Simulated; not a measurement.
# Zn2Mn4O8, a composed functional: a self-consistent calculation at fixed positions

Program: an electronic-structure code (development build), plane waves with its own PAW datasets. The cell is a slab in vacuum. It was generated, and needn't be a real material.

## Input

Lengths are in Å, energies in eV and positions fractional. Keys for the starting density, mixing and convergence are left out.

```yaml
crystal:
  lattice:
    - [6.195297, 0.0, 0.0]
    - [2.747152, -5.027123, 0.0]
    - [0.0, 0.0, 17.830878]
  atoms:
    - { symbol: Zn, position: [0.722374, 0.759413, 0.206368] }
    - { symbol: Zn, position: [0.047956, 0.042791, 0.118107] }
    - { symbol: Mn, position: [0.392283, 0.42201, 0.153322] }
    - { symbol: Mn, position: [0.572839, 0.628544, 0.031809] }
    - { symbol: Mn, position: [0.107166, 0.521472, 0.016411] }
    - { symbol: Mn, position: [0.56821, 0.133267, 0.026358] }
    - { symbol: O, position: [0.658691, 0.286186, 0.08945] }
    - { symbol: O, position: [0.470276, 0.13917, 0.21351] }
    - { symbol: O, position: [0.005932, 0.157262, 0.227719] }
    - { symbol: O, position: [0.493487, 0.636105, 0.23016] }
    - { symbol: O, position: [0.036903, 0.603162, 0.239624] }
    - { symbol: O, position: [0.236055, 0.266398, 0.101394] }
    - { symbol: O, position: [0.709989, 0.824999, 0.088745] }
    - { symbol: O, position: [0.226173, 0.729532, 0.096186] }
kpoints:
  mp_grid: { grid: [4, 4, 1], shift: [0.0, 0.0, 0.0] }
magnetization:
  spin_polarized: false
scf:
  occupations: { method: cold, width: 0.0364 }
  lower_state_search: "off"
hamiltonian:
  pseudopotentials: { kind: paw }
  xc: { exchange: r2scan, correlation: pbesol }
basis:
  ecutwfc: 500
```

## Result

- Free energy: -26826.4889 eV per cell, -1916.1778 eV per atom (its zero depends on the PAW datasets)
- Energy extrapolated to zero smearing: -26826.4889 eV per cell
- Valence electrons: 132
- k-points at the start of the run: 10
- Spin: not polarised

Electrons near each atom are the smooth valence density's integral over a sphere (radii in Å: Zn 1.40, Mn 1.40, O 0.95). The spheres may overlap, only waves up to 11 Å⁻¹ are summed, and the values aren't ionic charges.

| Atom | Electrons |
|---|---|
| Zn 1 | 11.87 |
| Zn 2 | 12.14 |
| Mn 3 | 15.72 |
| Mn 4 | 14.24 |
| Mn 5 | 14.11 |
| Mn 6 | 15.25 |
| O 7 | 5.86 |
| O 8 | 5.52 |
| O 9 | 5.26 |
| O 10 | 5.43 |
| O 11 | 5.40 |
| O 12 | 5.67 |
| O 13 | 5.64 |
| O 14 | 5.86 |

Long-wave Fourier components of the smooth valence density, as the integral over the cell of the density times exp(-iG·r), in electrons:

| h k l | d, Å | Re | Im |
|---|---|---|---|
| 0 0 1 | 17.831 | 87.0 | -75.4 |
| 0 0 2 | 8.915 | 13.1 | -71.2 |
| 0 0 3 | 5.944 | -4.92 | -24.2 |
| 1 0 0 | 5.436 | -18.6 | -1.80 |
| 1 0 1 | 5.200 | -17.0 | 5.79 |
| 1 0 -1 | 5.200 | -13.8 | -9.95 |
| 1 1 0 | 5.109 | -6.87 | 18.0 |
| 0 1 0 | 5.027 | -15.3 | 1.07 |
| 1 1 1 | 4.911 | 3.72 | 17.2 |
| 1 1 -1 | 4.911 | -9.70 | 13.4 |
| 0 1 1 | 4.838 | -9.40 | 2.81 |
| 0 1 -1 | 4.838 | -13.2 | -7.58 |
| 1 0 2 | 4.642 | -12.7 | 10.3 |
| 1 0 -2 | 4.642 | -2.93 | -10.8 |

This state isn't known to be the ground state. Spin polarisation was switched off, and a magnetic state may lie much lower.
